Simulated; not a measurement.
# HfRh3, PBE: a self-consistent calculation at fixed positions

Program: an electronic-structure code (development build), plane waves with its own PAW datasets. The cell is a known structure type with other elements put in, then strained and with its atoms displaced. It was generated, and needn't be a real material.

## Input

Lengths are in Å, energies in eV and positions fractional. Keys for the starting density, mixing and convergence are left out.

```yaml
crystal:
  lattice:
    - [3.817987, -0.044047, 0.057725]
    - [-0.044047, 3.919765, 0.021275]
    - [0.057725, 0.021275, 3.81443]
  atoms:
    - { symbol: Hf, position: [0.986512, 0.04788, 0.011818] }
    - { symbol: Rh, position: [0.006505, 0.543769, 0.512842] }
    - { symbol: Rh, position: [0.501398, 0.949418, 0.51663] }
    - { symbol: Rh, position: [0.521526, 0.50612, 0.022288] }
kpoints:
  mp_grid: { grid: [5, 5, 5], shift: [0.5, 0.0, 0.0] }
magnetization:
  spin_polarized: false
scf:
  occupations: { method: fermi_dirac }
  lower_state_search: "off"
hamiltonian:
  pseudopotentials: { kind: paw }
  xc: pbe
basis:
  ecutwfc: 420
```

## Result

- Free energy: -34931.9737 eV per cell, -8732.9934 eV per atom (its zero depends on the PAW datasets)
- Energy extrapolated to zero smearing: -34931.9180 eV per cell
- Valence electrons: 77
- k-points at the start of the run: 63
- Spin: not polarised

Electrons near each atom are the smooth valence density's integral over a sphere (radii in Å: Hf 1.40, Rh 1.40). The spheres may overlap, only waves up to 11 Å⁻¹ are summed, and the values aren't ionic charges.

| Atom | Electrons |
|---|---|
| Hf 1 | 24.41 |
| Rh 2 | 16.68 |
| Rh 3 | 16.70 |
| Rh 4 | 16.66 |

Long-wave Fourier components of the smooth valence density, as its integral over the cell times exp(-iG·r), in electrons:

| h k l | d, Å | Re | Im |
|---|---|---|---|
| 0 1 0 | 3.919 | 6.27 | 1.98 |
| 1 0 0 | 3.816 | 7.31 | 3.01 |
| 0 0 1 | 3.813 | 7.22 | -0.90 |
| 1 -1 0 | 2.766 | 6.03 | 6.10 |
| 0 1 1 | 2.749 | 5.08 | -9.79 |
| 1 0 1 | 2.739 | 6.84 | 2.95 |
| 0 1 -1 | 2.717 | 6.74 | -10.5 |
| 1 1 0 | 2.703 | 6.84 | -5.06 |
| 1 0 -1 | 2.657 | 6.13 | 3.03 |
| 1 -1 1 | 2.254 | 35.7 | 0.28 |
| 1 1 1 | 2.236 | 35.3 | -7.76 |
| 1 -1 -1 | 2.224 | 34.8 | 7.05 |
| 1 1 -1 | 2.175 | 34.8 | -0.87 |
| 0 2 0 | 1.959 | 26.8 | -6.68 |

This state isn't known to be the ground state.
